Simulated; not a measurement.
# CsCdN3O6, a composed functional: a self-consistent calculation at fixed positions

Program: an electronic-structure code (development build), plane waves with its own PAW datasets. The cell is disordered. It was generated, and needn't be a real material.

## Input

Lengths are in Å, energies in eV and positions fractional. Keys for the starting density, mixing and convergence are left out.

```yaml
crystal:
  lattice:
    - [5.721746, 0.241382, -0.488547]
    - [-0.171316, 5.367962, -0.009149]
    - [0.878175, 0.514949, 5.247464]
  atoms:
    - { symbol: Cs, position: [0.665121, 0.205418, 0.481329] }
    - { symbol: Cd, position: [0.154323, 0.459517, 0.696988] }
    - { symbol: "N", position: [0.345385, 0.780645, 0.453138] }
    - { symbol: "N", position: [0.241327, 0.818823, 0.110761] }
    - { symbol: "N", position: [0.81285, 0.712345, 0.787746] }
    - { symbol: O, position: [0.552845, 0.574605, 0.002535] }
    - { symbol: O, position: [0.103652, 0.007616, 0.837857] }
    - { symbol: O, position: [0.957659, 0.489911, 0.070987] }
    - { symbol: O, position: [0.165771, 0.058777, 0.347224] }
    - { symbol: O, position: [0.917609, 0.724069, 0.341635] }
    - { symbol: O, position: [0.266667, 0.466519, 0.195257] }
kpoints:
  mp_grid: { grid: [3, 4, 4], shift: [0.5, 0.0, 0.5] }
magnetization:
  spin_polarized: false
scf:
  occupations: { method: fermi_dirac }
  lower_state_search: "off"
hamiltonian:
  pseudopotentials: { kind: paw }
  xc: { exchange: { rpw86: 0.13, rpbe: 0.87 }, correlation: lda }
basis:
  ecutwfc: 420
```

## Result

- Free energy: -18682.8484 eV per cell, -1698.4408 eV per atom (its zero depends on the PAW datasets)
- Energy extrapolated to zero smearing: -18682.6881 eV per cell
- Valence electrons: 80
- k-points at the start of the run: 24
- Spin: not polarised

Electrons near each atom are the smooth valence density's integral over a sphere (radii in Å: Cs 1.40, Cd 1.40, N 1.02, O 0.95). The spheres may overlap, only waves up to 11 Å⁻¹ are summed, and the values aren't ionic charges.

| Atom | Electrons |
|---|---|
| Cs 1 | 6.74 |
| Cd 2 | 18.54 |
| N 3 | 4.31 |
| N 4 | 4.17 |
| N 5 | 4.19 |
| O 6 | 5.27 |
| O 7 | 5.31 |
| O 8 | 5.30 |
| O 9 | 5.30 |
| O 10 | 5.25 |
| O 11 | 5.30 |

Long-wave Fourier components of the smooth valence density, as its integral over the cell times exp(-iG·r), in electrons:

| h k l | d, Å | Re | Im |
|---|---|---|---|
| 1 0 0 | 5.727 | 17.5 | -20.3 |
| 0 1 0 | 5.349 | -19.2 | 6.30 |
| 0 0 1 | 5.305 | -2.58 | 3.83 |
| 1 0 1 | 4.065 | 2.83 | 8.73 |
| 0 1 1 | 3.946 | -1.57 | -3.18 |
| 1 1 0 | 3.915 | -6.39 | 5.36 |
| 1 -1 0 | 3.904 | -1.99 | 4.77 |
| 1 0 -1 | 3.739 | -3.29 | -4.54 |
| 0 1 -1 | 3.610 | -10.3 | 12.9 |
| 1 1 1 | 3.352 | -2.67 | -17.6 |
| 1 -1 -1 | 3.156 | 17.3 | -3.17 |
| 1 -1 1 | 3.132 | -4.80 | -1.85 |
| 1 1 -1 | 2.981 | 7.54 | 1.06 |
| 2 0 0 | 2.864 | -8.12 | -13.5 |

This state isn't known to be the ground state.
